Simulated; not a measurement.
# Pd4Sb4Se4S, PBE: a self-consistent calculation at fixed positions

Program: an electronic-structure code (development build), plane waves with its own PAW datasets. The cell is a crystal's, with a point defect. It was generated, and needn't be a real material.

## Input

Lengths are in Å, energies in eV and positions fractional. Keys for the starting density, mixing and convergence are left out.

```yaml
crystal:
  lattice:
    - [6.456881, 0.027004, -0.028862]
    - [0.027004, 6.427575, 0.006926]
    - [-0.028862, 0.006926, 6.485124]
  atoms:
    - { symbol: Pd, position: [0.989207, 0.988745, 0.009466] }
    - { symbol: Pd, position: [0.510172, 0.025677, 0.490299] }
    - { symbol: Pd, position: [0.511716, 0.497772, 0.996935] }
    - { symbol: Pd, position: [0.999775, 0.50163, 0.512615] }
    - { symbol: Sb, position: [0.619498, 0.623057, 0.618093] }
    - { symbol: Sb, position: [0.886119, 0.376089, 0.140208] }
    - { symbol: Sb, position: [0.117236, 0.88879, 0.366651] }
    - { symbol: Sb, position: [0.363062, 0.099413, 0.877701] }
    - { symbol: Se, position: [0.389605, 0.378752, 0.379229] }
    - { symbol: Se, position: [0.103208, 0.620472, 0.884973] }
    - { symbol: Se, position: [0.884695, 0.120847, 0.631648] }
    - { symbol: Se, position: [0.617834, 0.882147, 0.108885] }
    - { symbol: S, position: [0.684588, 0.930306, 0.810458] }
kpoints:
  mp_grid: { grid: [3, 3, 3], shift: [0.0, 0.0, 0.0] }
magnetization:
  spin_polarized: false
scf:
  occupations: { method: fermi_dirac }
  lower_state_search: "off"
hamiltonian:
  pseudopotentials: { kind: paw }
  xc: pbe
basis:
  ecutwfc: 420
```

## Result

- Free energy: -76606.0300 eV per cell, -5892.7715 eV per atom (its zero depends on the PAW datasets)
- Energy extrapolated to zero smearing: -76605.9344 eV per cell
- Valence electrons: 202
- k-points at the start of the run: 14
- Spin: not polarised

Electrons near each atom are the smooth valence density's integral over a sphere (radii in Å: Pd 1.40, Sb 1.40, Se 1.40, S 1.32). The spheres may overlap, only waves up to 11 Å⁻¹ are summed, and the values aren't ionic charges.

| Atom | Electrons |
|---|---|
| Pd 1 | 17.64 |
| Pd 2 | 17.47 |
| Pd 3 | 17.28 |
| Pd 4 | 17.35 |
| Sb 5 | 13.23 |
| Sb 6 | 13.08 |
| Sb 7 | 13.07 |
| Sb 8 | 13.19 |
| Se 9 | 15.02 |
| Se 10 | 14.99 |
| Se 11 | 15.27 |
| Se 12 | 15.48 |
| S 13 | 6.34 |

Long-wave Fourier components of the smooth valence density, as its integral over the cell times exp(-iG·r), in electrons:

| h k l | d, Å | Re | Im |
|---|---|---|---|
| 0 0 1 | 6.485 | 2.96 | 3.46 |
| 1 0 0 | 6.457 | 0.05 | 8.01 |
| 0 1 0 | 6.427 | 6.18 | 1.02 |
| 1 0 -1 | 4.596 | 4.99 | -1.27 |
| 1 1 0 | 4.574 | -3.57 | 6.98 |
| 0 1 1 | 4.570 | 0.73 | 11.4 |
| 0 1 -1 | 4.560 | 7.15 | 7.32 |
| 1 0 1 | 4.555 | -2.90 | 4.47 |
| 1 -1 0 | 4.536 | 0.72 | 3.18 |
| 1 1 -1 | 3.746 | 17.8 | 1.38 |
| 1 -1 -1 | 3.731 | 22.6 | 4.45 |
| 1 1 1 | 3.730 | 16.4 | -3.60 |
| 1 -1 1 | 3.703 | 14.0 | -0.44 |
| 0 0 2 | 3.243 | 48.7 | 0.95 |

This state isn't known to be the ground state.
